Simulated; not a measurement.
# Eu2Os3B5, PBEsol: a self-consistent calculation at fixed positions

Program: an electronic-structure code (development build), plane waves with its own PAW datasets. The cell is strained, with displaced atoms. It was generated, and needn't be a real material.

## Input

Lengths are in Å, energies in eV and positions fractional. Keys for the starting density, mixing and convergence are left out.

```yaml
crystal:
  lattice:
    - [-0.079607, 4.050443, -0.05536]
    - [0.669914, -2.110107, 5.397842]
    - [6.699057, -2.154869, 0.0032]
  atoms:
    - { symbol: Eu, position: [0.0505, 0.425512, 0.242107], spin: 7.0 }
    - { symbol: Eu, position: [0.429416, 0.557887, 0.81803], spin: 7.0 }
    - { symbol: Os, position: [0.880217, 0.857249, 0.37865], spin: 2.0 }
    - { symbol: Os, position: [0.594246, 0.14377, 0.612922], spin: 2.0 }
    - { symbol: B, position: [0.455506, 0.086106, 0.886467] }
    - { symbol: B, position: [0.536704, 0.934147, 0.126786] }
    - { symbol: Os, position: [0.96675, 0.986141, 0.013189], spin: 2.0 }
    - { symbol: B, position: [0.736303, 0.486116, 0.505409] }
    - { symbol: B, position: [0.304859, 0.966848, 0.307325] }
    - { symbol: B, position: [0.088069, 0.048321, 0.690909] }
kpoints:
  mp_grid: { grid: [5, 4, 3], shift: [0.5, 0.0, 0.5] }
magnetization:
  spin_polarized: true
scf:
  occupations: { method: fermi_dirac, width: 0.0992 }
  lower_state_search: "off"
hamiltonian:
  pseudopotentials: { kind: paw }
  xc: pbesol
basis:
  ecutwfc: 420
```

## Result

- Free energy: -51846.8095 eV per cell, -5184.6810 eV per atom (its zero depends on the PAW datasets)
- Energy extrapolated to zero smearing: -51846.6983 eV per cell
- Valence electrons: 97
- k-points at the start of the run: 31
- Spin: collinear
- Total spin moment of the cell: about 13.6 μB

Electrons near each atom are the smooth valence density's integral over a sphere (radii in Å: Eu 1.40, Os 1.40, B 1.15). The spheres may overlap, only waves up to 11 Å⁻¹ are summed, and the values aren't ionic charges. The spin moments are the program's own, from other spheres that don't overlap.

| Atom | Electrons | Spin moment, μB |
|---|---|---|
| Eu 1 | 14.86 | 6.54 |
| Eu 2 | 14.84 | 6.58 |
| Os 3 | 15.58 | -0.02 |
| Os 4 | 15.34 | -0.01 |
| B 5 | 3.44 | 0.00 |
| B 6 | 3.58 | 0.00 |
| Os 7 | 15.36 | -0.06 |
| B 8 | 3.15 | 0.00 |
| B 9 | 3.60 | 0.00 |
| B 10 | 3.15 | 0.00 |

Long-wave Fourier components of the smooth valence density, as its integral over the cell times exp(-iG·r), in electrons:

| h k l | d, Å | Re | Im |
|---|---|---|---|
| 0 0 1 | 6.614 | -0.74 | -3.13 |
| 0 1 0 | 5.371 | 10.8 | -0.90 |
| 0 1 1 | 4.419 | 4.37 | 1.92 |
| 0 1 -1 | 3.958 | -6.11 | 3.98 |
| 1 -1 -1 | 3.746 | 9.20 | 8.38 |
| 1 0 0 | 3.617 | 7.37 | 6.36 |
| 1 0 -1 | 3.605 | 3.12 | 19.2 |
| 1 -1 0 | 3.602 | 9.11 | 8.53 |
| 0 0 2 | 3.307 | -6.21 | 5.26 |
| 1 -1 -2 | 2.999 | 13.4 | -31.8 |
| 0 1 2 | 2.968 | 5.08 | -5.37 |
| 1 0 1 | 2.867 | 6.03 | -33.4 |
| 1 0 -2 | 2.850 | 0.51 | 7.12 |
| 1 -1 1 | 2.788 | 11.0 | 10.8 |

This state isn't known to be the ground state.
